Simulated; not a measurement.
# P2La2, PBE: a self-consistent calculation at fixed positions

Program: an electronic-structure code (development build), plane waves with its own PAW datasets. The cell is strained, with displaced atoms. It was generated, and needn't be a real material.

## Input

Lengths are in Å, energies in eV and positions fractional. Keys for the starting density, mixing and convergence are left out.

```yaml
crystal:
  lattice:
    - [-2.968291, 5.859007, 2.912335]
    - [3.006172, 0.011048, 2.92812]
    - [3.062869, 2.999617, -0.045649]
  atoms:
    - { symbol: P, position: [0.250986, 0.703629, 0.470587] }
    - { symbol: P, position: [0.765942, 0.235405, 0.609116] }
    - { symbol: La, position: [0.018386, 0.004909, 0.992495] }
    - { symbol: La, position: [0.464172, 0.509064, 0.994719] }
kpoints:
  mp_grid: { grid: [3, 5, 5], shift: [0.0, 0.5, 0.0] }
magnetization:
  spin_polarized: false
scf:
  occupations: { method: fermi_dirac }
  lower_state_search: "off"
hamiltonian:
  pseudopotentials: { kind: paw }
  xc: pbe
basis:
  ecutwfc: 420
```

## Result

- Free energy: -14016.5865 eV per cell, -3504.1466 eV per atom (its zero depends on the PAW datasets)
- Energy extrapolated to zero smearing: -14016.5800 eV per cell
- Valence electrons: 32
- k-points at the start of the run: 38
- Spin: not polarised

Electrons near each atom are the smooth valence density's integral over a sphere (radii in Å: P 1.39, La 1.40). The spheres may overlap, only waves up to 11 Å⁻¹ are summed, and the values aren't ionic charges.

| Atom | Electrons |
|---|---|
| P 1 | 4.77 |
| P 2 | 4.50 |
| La 3 | 8.32 |
| La 4 | 8.26 |

Long-wave Fourier components of the smooth valence density, as its integral over the cell times exp(-iG·r), in electrons:

| h k l | d, Å | Re | Im |
|---|---|---|---|
| 1 0 0 | 6.805 | 0.57 | -2.93 |
| 0 1 1 | 3.638 | 2.81 | 0.04 |
| 1 0 1 | 3.622 | -2.20 | -0.92 |
| 0 1 0 | 3.561 | -0.52 | 0.07 |
| 0 0 1 | 3.502 | 5.74 | 1.55 |
| 1 1 1 | 3.431 | 5.73 | 0.93 |
| 1 -1 0 | 3.416 | 4.97 | 2.16 |
| 2 0 0 | 3.402 | 4.44 | 1.53 |
| 1 -1 -1 | 3.024 | 11.3 | 0.42 |
| 2 0 1 | 2.961 | 10.2 | 0.01 |
| 1 1 0 | 2.946 | 11.2 | 0.61 |
| 1 0 -1 | 2.773 | 1.16 | -0.97 |
| 2 -1 0 | 2.714 | 0.40 | -2.24 |
| 2 1 1 | 2.696 | -1.37 | -1.74 |

This state isn't known to be the ground state.
